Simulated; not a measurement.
# F11Hf2VNa, a composed functional: a self-consistent calculation at fixed positions

Program: an electronic-structure code (development build), plane waves with its own PAW datasets. The cell matches entry 1532199 of the Crystallography Open Database, at 0.978 times its volume per atom.

## Input

Lengths are in Å, energies in eV and positions fractional. Keys for the starting density, mixing and convergence are left out.

```yaml
crystal:
  lattice:
    - [4.518035, 3.353916, 0.0]
    - [4.518035, -3.353916, 0.0]
    - [3.377605, 0.0, -6.894547]
  atoms:
    - { symbol: F, position: [0.26589, 0.26589, 0.89111] }
    - { symbol: F, position: [0.73411, 0.73411, 0.10889] }
    - { symbol: Hf, position: [0.50282, 0.50282, 0.7662] }
    - { symbol: Hf, position: [0.49718, 0.49718, 0.2338] }
    - { symbol: V, position: [0.0, 0.0, 0.5] }
    - { symbol: F, position: [0.5, 0.5, 0.5] }
    - { symbol: F, position: [0.22143, 0.80249, 0.69197] }
    - { symbol: F, position: [0.19751, 0.77857, 0.30803] }
    - { symbol: F, position: [0.77857, 0.19751, 0.30803] }
    - { symbol: F, position: [0.80249, 0.22143, 0.69197] }
    - { symbol: F, position: [0.33117, 0.66883, 0.0] }
    - { symbol: F, position: [0.66883, 0.33117, 0.0] }
    - { symbol: Na, position: [0.0, 0.0, 0.0] }
    - { symbol: F, position: [0.25288, 0.25288, 0.35132] }
    - { symbol: F, position: [0.74712, 0.74712, 0.64868] }
kpoints:
  mp_grid: { grid: [4, 4, 3], shift: [0.5, 0.5, 0.5] }
magnetization:
  spin_polarized: false
scf:
  occupations: { method: fermi_dirac, width: 0.0957 }
  lower_state_search: "off"
hamiltonian:
  pseudopotentials: { kind: paw }
  xc: { exchange: { slater: 0.44, b88: 0.56 }, correlation: lyp }
basis:
  ecutwfc: 420
```

## Result

- Free energy: -44343.3815 eV per cell, -2956.2254 eV per atom (its zero depends on the PAW datasets)
- Energy extrapolated to zero smearing: -44343.1941 eV per cell
- Valence electrons: 151
- k-points at the start of the run: 16
- Spin: not polarised

Electrons near each atom are the smooth valence density's integral over a sphere (radii in Å: F 0.96, Hf 1.40, V 1.40, Na 1.40). The spheres may overlap, only waves up to 11 Å⁻¹ are summed, and the values aren't ionic charges.

| Atom | Electrons |
|---|---|
| F 1 | 6.75 |
| F 2 | 6.75 |
| Hf 3 | 24.60 |
| Hf 4 | 24.60 |
| V 5 | 12.26 |
| F 6 | 6.78 |
| F 7 | 6.74 |
| F 8 | 6.74 |
| F 9 | 6.74 |
| F 10 | 6.74 |
| F 11 | 6.77 |
| F 12 | 6.77 |
| Na 13 | 8.46 |
| F 14 | 6.75 |
| F 15 | 6.75 |

Long-wave Fourier components of the smooth valence density, as its integral over the cell times exp(-iG·r), in electrons:

| h k l | d, Å | Re | Im |
|---|---|---|---|
| 0 0 1 | 6.894 | 1.02 | 0.00 |
| 0 1 0 | 5.170 | -33.0 | 0.00 |
| 1 0 0 | 5.170 | -33.0 | 0.00 |
| 0 1 1 | 4.838 | -12.7 | 0.00 |
| 1 0 1 | 4.838 | -12.7 | 0.00 |
| 1 1 1 | 4.457 | 0.63 | 0.00 |
| 1 1 0 | 4.057 | 75.7 | 0.00 |
| 0 1 -1 | 3.672 | -6.59 | 0.00 |
| 1 0 -1 | 3.672 | -6.59 | 0.00 |
| 1 1 2 | 3.492 | -24.1 | 0.00 |
| 0 0 2 | 3.447 | -21.5 | 0.00 |
| 1 -1 0 | 3.354 | 55.3 | 0.00 |
| 0 1 2 | 3.331 | 57.8 | 0.00 |
| 1 0 2 | 3.331 | 57.8 | 0.00 |

This state isn't known to be the ground state.
